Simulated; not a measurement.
# Ge2Cu2Pr2, PBE: a self-consistent calculation at fixed positions

Program: an electronic-structure code (development build), plane waves with its own PAW datasets. The cell is a known structure type with other elements put in, then strained and with its atoms displaced. It was generated, and needn't be a real material.

## Input

Lengths are in Å, energies in eV and positions fractional. Keys for the starting density, mixing and convergence are left out.

```yaml
crystal:
  lattice:
    - [4.273828, -0.010749, -0.034143]
    - [-2.146223, 3.7185, 0.002156]
    - [-0.063951, -0.032259, 7.929288]
  atoms:
    - { symbol: Ge, position: [0.363874, 0.643018, 0.741741] }
    - { symbol: Ge, position: [0.660967, 0.406085, 0.267159] }
    - { symbol: Cu, position: [0.379726, 0.722861, 0.231624], spin: 1.0 }
    - { symbol: Cu, position: [0.634993, 0.319999, 0.748152], spin: 1.0 }
    - { symbol: Pr, position: [0.029928, 0.058689, 0.016532], spin: 2.0 }
    - { symbol: Pr, position: [0.976309, 0.995438, 0.498312], spin: 2.0 }
kpoints:
  mp_grid: { grid: [5, 5, 3], shift: [0.0, 0.0, 0.5] }
magnetization:
  spin_polarized: true
scf:
  occupations: { method: fermi_dirac, width: 0.0422 }
hamiltonian:
  pseudopotentials: { kind: paw }
  xc: pbe
basis:
  ecutwfc: 420
```

## Result

- Free energy: -35712.2240 eV per cell, -5952.0373 eV per atom (its zero depends on the PAW datasets)
- Energy extrapolated to zero smearing: -35712.1787 eV per cell
- Valence electrons: 92
- k-points at the start of the run: 38
- Spin: collinear
- Total spin moment of the cell: about 4.2 μB

Electrons near each atom are the smooth valence density's integral over a sphere (radii in Å: Ge 1.40, Cu 1.40, Pr 1.40). The spheres may overlap, only waves up to 11 Å⁻¹ are summed, and the values aren't ionic charges. The spin moments are the program's own, from other spheres that don't overlap.

| Atom | Electrons | Spin moment, μB |
|---|---|---|
| Ge 1 | 13.16 | -0.03 |
| Ge 2 | 13.23 | -0.03 |
| Cu 3 | 18.74 | -0.01 |
| Cu 4 | 18.69 | -0.02 |
| Pr 5 | 10.43 | 2.07 |
| Pr 6 | 10.47 | 1.98 |

Long-wave Fourier components of the smooth valence density, as its integral over the cell times exp(-iG·r), in electrons:

| h k l | d, Å | Re | Im |
|---|---|---|---|
| 0 0 1 | 7.928 | -0.28 | -1.10 |
| 0 0 2 | 3.964 | -38.5 | -4.30 |
| 0 1 0 | 3.713 | -11.2 | 1.34 |
| 1 -1 0 | 3.712 | -2.97 | 0.67 |
| 1 0 0 | 3.696 | -20.6 | 1.76 |
| 1 -1 -1 | 3.375 | -7.17 | 2.62 |
| 0 1 -1 | 3.373 | -14.2 | 2.09 |
| 1 0 -1 | 3.373 | 5.13 | -2.98 |
| 0 1 1 | 3.352 | 15.3 | -2.93 |
| 1 -1 1 | 3.349 | 5.45 | 2.63 |
| 1 0 1 | 3.327 | -5.73 | -5.15 |
| 1 0 -2 | 2.728 | 43.7 | -3.29 |
| 1 -1 -2 | 2.723 | 18.9 | 1.78 |
| 0 1 -2 | 2.721 | 26.2 | -3.22 |

This state isn't known to be the ground state. An open f shell has many self-consistent states, and a run often ends in a higher one.
